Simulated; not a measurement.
# Bi2Se2Te, PBE: a self-consistent calculation at fixed positions

Program: an electronic-structure code (development build), plane waves with its own PAW datasets. The cell is strained, with displaced atoms. It was generated, and needn't be a real material.

## Input

Lengths are in Å, energies in eV and positions fractional. Keys for the starting density, mixing and convergence are left out.

```yaml
crystal:
  lattice:
    - [4.145738, -0.059349, 0.025916]
    - [-2.124267, 3.732396, -0.030014]
    - [-2.029828, 1.218188, 9.846559]
  atoms:
    - { symbol: Bi, position: [0.421737, 0.530518, 0.189475] }
    - { symbol: Bi, position: [0.554465, 0.385948, 0.797569] }
    - { symbol: Se, position: [0.257061, 0.817899, 0.652106] }
    - { symbol: Se, position: [0.768282, 0.223436, 0.376356] }
    - { symbol: Te, position: [0.013461, 0.00774, 0.975672] }
kpoints:
  mp_grid: { grid: [5, 5, 2], shift: [0.0, 0.0, 0.5] }
magnetization:
  spin_polarized: false
scf:
  occupations: { method: fermi_dirac }
  lower_state_search: "off"
hamiltonian:
  pseudopotentials: { kind: paw }
  xc: pbe
basis:
  ecutwfc: 420
```

## Result

- Free energy: -42711.6454 eV per cell, -8542.3291 eV per atom (its zero depends on the PAW datasets)
- Energy extrapolated to zero smearing: -42711.6431 eV per cell
- Valence electrons: 78
- k-points at the start of the run: 25
- Spin: not polarised

Electrons near each atom are the smooth valence density's integral over a sphere (radii in Å: Bi 1.40, Se 1.40, Te 1.40). The spheres may overlap, only waves up to 11 Å⁻¹ are summed, and the values aren't ionic charges.

| Atom | Electrons |
|---|---|
| Bi 1 | 12.68 |
| Bi 2 | 12.82 |
| Se 3 | 14.96 |
| Se 4 | 14.81 |
| Te 5 | 14.23 |

Long-wave Fourier components of the smooth valence density, as its integral over the cell times exp(-iG·r), in electrons:

| h k l | d, Å | Re | Im |
|---|---|---|---|
| 0 0 1 | 9.864 | 4.30 | 4.43 |
| 0 0 2 | 4.932 | -9.72 | 3.27 |
| 0 1 0 | 3.677 | 1.65 | -5.76 |
| 1 -1 -1 | 3.626 | 10.1 | 1.35 |
| 0 1 1 | 3.583 | -8.85 | 6.50 |
| 1 -1 0 | 3.566 | -0.44 | -3.77 |
| 1 0 0 | 3.550 | -5.21 | -2.23 |
| 1 0 -1 | 3.469 | -6.91 | -2.61 |
| 0 1 -1 | 3.322 | 10.4 | -5.33 |
| 0 0 3 | 3.288 | 13.6 | -2.55 |
| 1 -1 -2 | 3.261 | 3.98 | 3.52 |
| 1 0 1 | 3.226 | 15.0 | -3.49 |
| 1 -1 1 | 3.134 | 44.1 | -1.82 |
| 0 1 2 | 3.126 | 43.5 | 1.72 |

This state isn't known to be the ground state.
